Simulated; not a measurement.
# Cl8Li6Sc, a composed functional: a self-consistent calculation at fixed positions

Program: an electronic-structure code (development build), plane waves with its own PAW datasets. The cell is a known structure type with other elements put in, then strained and with its atoms displaced. It was generated, and needn't be a real material.

## Input

Lengths are in Å, energies in eV and positions fractional. Keys for the starting density, mixing and convergence are left out.

```yaml
crystal:
  lattice:
    - [0.090525, 5.32749, 5.339121]
    - [5.138571, 0.117219, 5.312427]
    - [5.190768, 5.352994, 0.065021]
  atoms:
    - { symbol: Cl, position: [0.753068, 0.241491, 0.244733] }
    - { symbol: Cl, position: [0.260857, 0.752089, 0.239441] }
    - { symbol: Cl, position: [0.247821, 0.741126, 0.762956] }
    - { symbol: Cl, position: [0.755564, 0.239736, 0.766901] }
    - { symbol: Cl, position: [0.244073, 0.24026, 0.756093] }
    - { symbol: Cl, position: [0.758283, 0.754909, 0.240638] }
    - { symbol: Cl, position: [0.240503, 0.249326, 0.250081] }
    - { symbol: Cl, position: [0.744703, 0.747905, 0.746167] }
    - { symbol: Li, position: [0.494748, 0.000145, 0.008889] }
    - { symbol: Li, position: [0.495119, 0.999096, 0.505231] }
    - { symbol: Li, position: [0.0013, 0.50384, 0.497774] }
    - { symbol: Li, position: [0.994338, 0.503593, 0.998145] }
    - { symbol: Li, position: [0.508151, 0.493451, 0.991016] }
    - { symbol: Li, position: [0.007816, 0.994095, 0.500649] }
    - { symbol: Sc, position: [0.997918, 0.001638, 0.003891] }
kpoints:
  mp_grid: { grid: [3, 3, 3], shift: [0.5, 0.0, 0.5] }
magnetization:
  spin_polarized: false
scf:
  occupations: { method: fermi_dirac }
  lower_state_search: "off"
hamiltonian:
  pseudopotentials: { kind: paw }
  xc: { exchange: { rpw86: 0.85, pbe: 0.15 }, correlation: lyp }
basis:
  ecutwfc: 420
```

## Result

- Free energy: -12169.4255 eV per cell, -811.2950 eV per atom (its zero depends on the PAW datasets)
- Energy extrapolated to zero smearing: -12169.3006 eV per cell
- Valence electrons: 85
- k-points at the start of the run: 14
- Spin: not polarised

Electrons near each atom are the smooth valence density's integral over a sphere (radii in Å: Cl 1.28, Li 1.40, Sc 1.40). The spheres may overlap, only waves up to 11 Å⁻¹ are summed, and the values aren't ionic charges.

| Atom | Electrons |
|---|---|
| Cl 1 | 6.28 |
| Cl 2 | 6.26 |
| Cl 3 | 6.27 |
| Cl 4 | 6.28 |
| Cl 5 | 6.27 |
| Cl 6 | 6.27 |
| Cl 7 | 6.26 |
| Cl 8 | 6.26 |
| Li 9 | 2.59 |
| Li 10 | 2.57 |
| Li 11 | 2.56 |
| Li 12 | 2.58 |
| Li 13 | 2.62 |
| Li 14 | 2.53 |
| Sc 15 | 9.72 |

Long-wave Fourier components of the smooth valence density, as its integral over the cell times exp(-iG·r), in electrons:

| h k l | d, Å | Re | Im |
|---|---|---|---|
| 1 1 1 | 6.144 | 10.6 | -0.08 |
| 0 0 1 | 6.045 | 11.3 | -0.18 |
| 1 0 0 | 6.001 | 9.84 | 0.04 |
| 0 1 0 | 5.963 | 10.1 | 0.05 |
| 1 1 0 | 5.293 | 4.22 | -0.57 |
| 1 0 1 | 5.279 | 4.25 | 0.03 |
| 0 1 1 | 5.118 | 4.16 | -0.91 |
| 2 1 1 | 3.770 | 3.54 | 1.95 |
| 1 1 2 | 3.726 | 3.58 | 1.55 |
| 0 1 -1 | 3.706 | 3.55 | 0.32 |
| 1 2 1 | 3.692 | 3.52 | -0.85 |
| 1 0 -1 | 3.666 | 3.47 | 0.63 |
| 1 -1 0 | 3.626 | 3.42 | 0.87 |
| 2 1 2 | 3.217 | 6.85 | -0.54 |

This state isn't known to be the ground state.
